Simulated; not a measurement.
# Tl2CdGePd4, r2SCAN: a self-consistent calculation at fixed positions

Program: an electronic-structure code (development build), plane waves with its own PAW datasets. The cell is a known structure type with other elements put in, then strained and with its atoms displaced. It was generated, and needn't be a real material.

## Input

Lengths are in Å, energies in eV and positions fractional. Keys for the starting density, mixing and convergence are left out.

```yaml
crystal:
  lattice:
    - [-3.643104, 3.727666, 3.166991]
    - [3.639066, -3.794142, 3.240941]
    - [3.648492, 3.799529, -3.245723]
  atoms:
    - { symbol: Tl, position: [0.511093, 0.021448, 0.499263] }
    - { symbol: Tl, position: [0.98892, 0.494841, 0.501808] }
    - { symbol: Cd, position: [0.498201, 0.496018, 0.003741] }
    - { symbol: Ge, position: [0.993055, 0.004607, 0.006211] }
    - { symbol: Pd, position: [0.96426, 0.955385, 0.354548] }
    - { symbol: Pd, position: [0.041915, 0.38571, 0.998856] }
    - { symbol: Pd, position: [0.605808, 0.588204, 0.653] }
    - { symbol: Pd, position: [0.407697, 0.054899, 0.013481] }
kpoints:
  mp_grid: { grid: [4, 4, 4], shift: [0.0, 0.0, 0.5] }
magnetization:
  spin_polarized: false
scf:
  occupations: { method: fermi_dirac }
  lower_state_search: "off"
hamiltonian:
  pseudopotentials: { kind: paw }
  xc: r2scan
basis:
  ecutwfc: 500
```

## Result

- Free energy: -63430.4210 eV per cell, -7928.8026 eV per atom (its zero depends on the PAW datasets)
- Energy extrapolated to zero smearing: -63430.3509 eV per cell
- Valence electrons: 132
- k-points at the start of the run: 32
- Spin: not polarised

Electrons near each atom are the smooth valence density's integral over a sphere (radii in Å: Tl 1.40, Cd 1.40, Ge 1.40, Pd 1.40). The spheres may overlap, only waves up to 11 Å⁻¹ are summed, and the values aren't ionic charges.

| Atom | Electrons |
|---|---|
| Tl 1 | 11.26 |
| Tl 2 | 11.25 |
| Cd 3 | 18.91 |
| Ge 4 | 13.43 |
| Pd 5 | 17.27 |
| Pd 6 | 17.32 |
| Pd 7 | 17.27 |
| Pd 8 | 17.25 |

Long-wave Fourier components of the smooth valence density, as its integral over the cell times exp(-iG·r), in electrons:

| h k l | d, Å | Re | Im |
|---|---|---|---|
| 0 0 1 | 5.239 | 21.4 | -1.57 |
| 1 -1 0 | 5.232 | 21.8 | -2.47 |
| 0 1 -1 | 4.929 | -0.05 | 2.31 |
| 1 0 0 | 4.829 | -0.24 | 2.18 |
| 1 0 -1 | 4.815 | 0.43 | -0.47 |
| 0 1 0 | 4.809 | -0.58 | -5.33 |
| 1 -1 1 | 3.763 | 11.2 | 3.35 |
| 1 -1 -1 | 3.644 | 11.6 | 3.04 |
| 1 1 -1 | 3.203 | -7.28 | -0.48 |
| 0 1 -2 | 2.989 | -3.33 | -34.6 |
| 1 -2 1 | 2.985 | -9.42 | -31.7 |
| 1 0 1 | 2.943 | -8.24 | -31.0 |
| 2 -1 0 | 2.941 | -3.55 | 32.8 |
| 1 0 -2 | 2.933 | -5.09 | -31.9 |

This state isn't known to be the ground state.
